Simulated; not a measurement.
# Cl6Rb2Ti, a composed functional: a self-consistent calculation at fixed positions

Program: an electronic-structure code (development build), plane waves with its own PAW datasets. The cell is a known structure type with other elements put in, then strained and with its atoms displaced. It was generated, and needn't be a real material.

## Input

Lengths are in Å, energies in eV and positions fractional. Keys for the starting density, mixing and convergence are left out.

```yaml
crystal:
  lattice:
    - [-0.056421, 4.857804, 4.856212]
    - [4.774422, -0.181598, 4.981389]
    - [4.73634, 4.944899, -0.143517]
  atoms:
    - { symbol: Cl, position: [0.760073, 0.232342, 0.246154] }
    - { symbol: Cl, position: [0.250651, 0.748856, 0.222587] }
    - { symbol: Cl, position: [0.224966, 0.772691, 0.770337] }
    - { symbol: Cl, position: [0.741934, 0.242366, 0.736054] }
    - { symbol: Cl, position: [0.259062, 0.178804, 0.77005] }
    - { symbol: Cl, position: [0.74779, 0.796864, 0.19531] }
    - { symbol: Rb, position: [0.242961, 0.293656, 0.246051] }
    - { symbol: Rb, position: [0.768612, 0.755614, 0.744954] }
    - { symbol: Ti, position: [0.028593, 0.983565, 0.015972] }
kpoints:
  mp_grid: { grid: [3, 3, 3], shift: [0.0, 0.5, 0.0] }
magnetization:
  spin_polarized: false
scf:
  occupations: { method: fermi_dirac }
  lower_state_search: "off"
hamiltonian:
  pseudopotentials: { kind: paw }
  xc: { exchange: { rpbe: 0.58, rpw86: 0.42 }, correlation: pbe }
basis:
  ecutwfc: 420
```

## Result

- Free energy: -15628.4161 eV per cell, -1736.4907 eV per atom (its zero depends on the PAW datasets)
- Energy extrapolated to zero smearing: -15628.4160 eV per cell
- Valence electrons: 72
- k-points at the start of the run: 14
- Spin: not polarised

Electrons near each atom are the smooth valence density's integral over a sphere (radii in Å: Cl 1.28, Rb 1.40, Ti 1.40). The spheres may overlap, only waves up to 11 Å⁻¹ are summed, and the values aren't ionic charges.

| Atom | Electrons |
|---|---|
| Cl 1 | 6.26 |
| Cl 2 | 6.33 |
| Cl 3 | 6.32 |
| Cl 4 | 6.21 |
| Cl 5 | 6.33 |
| Cl 6 | 6.27 |
| Rb 7 | 7.46 |
| Rb 8 | 7.46 |
| Ti 9 | 11.49 |

Long-wave Fourier components of the smooth valence density, as its integral over the cell times exp(-iG·r), in electrons:

| h k l | d, Å | Re | Im |
|---|---|---|---|
| 0 1 0 | 5.808 | 14.3 | 1.50 |
| 0 0 1 | 5.747 | 14.0 | -0.58 |
| 1 0 0 | 5.623 | 11.4 | -1.49 |
| 1 1 1 | 5.536 | 12.4 | -1.40 |
| 1 0 1 | 4.986 | 6.92 | -3.39 |
| 1 1 0 | 4.985 | 8.53 | 2.07 |
| 0 1 1 | 4.783 | 7.61 | 5.99 |
| 0 1 -1 | 3.624 | 10.8 | 1.28 |
| 1 -1 0 | 3.486 | 8.26 | -2.37 |
| 1 0 -1 | 3.459 | 9.59 | -1.93 |
| 1 2 1 | 3.443 | 9.83 | -3.35 |
| 2 1 1 | 3.434 | 8.76 | -7.42 |
| 1 1 2 | 3.418 | 8.98 | -3.26 |
| 1 -1 1 | 3.055 | 13.6 | -2.56 |

This state isn't known to be the ground state.
